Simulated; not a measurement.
# N2Au2Mo5, PBE: a self-consistent calculation at fixed positions

Program: an electronic-structure code (development build), plane waves with its own PAW datasets. The cell is a crystal's, with a point defect. It was generated, and needn't be a real material.

## Input

Lengths are in Å, energies in eV and positions fractional. Keys for the starting density, mixing and convergence are left out.

```yaml
crystal:
  lattice:
    - [-0.036182, 5.310315, 0.118157]
    - [5.325679, -0.036182, -0.112969]
    - [2.729749, 2.548162, -4.196479]
  atoms:
    - { symbol: "N", position: [0.984734, 0.993645, 0.003482] }
    - { symbol: "N", position: [0.507801, 0.527239, 0.99498] }
    - { symbol: Au, position: [0.800045, 0.270223, 0.461458] }
    - { symbol: Au, position: [0.259249, 0.765834, 0.500534] }
    - { symbol: Mo, position: [0.701102, 0.195132, 0.007328] }
    - { symbol: Mo, position: [0.145618, 0.287879, 0.029502] }
    - { symbol: Mo, position: [0.334061, 0.860816, 0.97168] }
    - { symbol: Mo, position: [0.787105, 0.679818, 0.029636] }
    - { symbol: Mo, position: [0.752388, 0.7834, 0.469789] }
kpoints:
  mp_grid: { grid: [4, 4, 4], shift: [0.0, 0.0, 0.5] }
magnetization:
  spin_polarized: false
scf:
  occupations: { method: fermi_dirac }
  lower_state_search: "off"
hamiltonian:
  pseudopotentials: { kind: paw }
  xc: pbe
basis:
  ecutwfc: 420
```

## Result

- Free energy: -51840.4451 eV per cell, -5760.0495 eV per atom (its zero depends on the PAW datasets)
- Energy extrapolated to zero smearing: -51840.3507 eV per cell
- Valence electrons: 118
- k-points at the start of the run: 32
- Spin: not polarised

Electrons near each atom are the smooth valence density's integral over a sphere (radii in Å: N 1.02, Au 1.40, Mo 1.40). The spheres may overlap, only waves up to 11 Å⁻¹ are summed, and the values aren't ionic charges.

| Atom | Electrons |
|---|---|
| N 1 | 5.68 |
| N 2 | 5.33 |
| Au 3 | 18.62 |
| Au 4 | 18.34 |
| Mo 5 | 13.66 |
| Mo 6 | 13.75 |
| Mo 7 | 13.34 |
| Mo 8 | 13.91 |
| Mo 9 | 13.41 |

Long-wave Fourier components of the smooth valence density, as its integral over the cell times exp(-iG·r), in electrons:

| h k l | d, Å | Re | Im |
|---|---|---|---|
| 0 1 1 | 4.579 | -2.11 | -10.4 |
| 1 0 0 | 4.574 | 4.36 | 13.3 |
| 0 1 0 | 4.412 | 5.18 | 8.55 |
| 1 0 1 | 4.399 | 4.38 | -9.27 |
| 0 0 1 | 4.193 | 9.23 | -7.82 |
| 1 -1 0 | 3.781 | -15.9 | 4.82 |
| 1 1 1 | 3.735 | -16.2 | -0.89 |
| 1 -1 -1 | 2.895 | 15.6 | -0.56 |
| 1 1 0 | 2.791 | 14.3 | -11.8 |
| 1 1 2 | 2.787 | 17.1 | -3.53 |
| 1 -1 1 | 2.728 | 17.3 | -3.60 |
| 0 2 1 | 2.661 | 14.7 | -2.51 |
| 2 0 1 | 2.653 | 14.4 | -4.12 |
| 1 0 -1 | 2.518 | -7.19 | -0.82 |

This state isn't known to be the ground state.
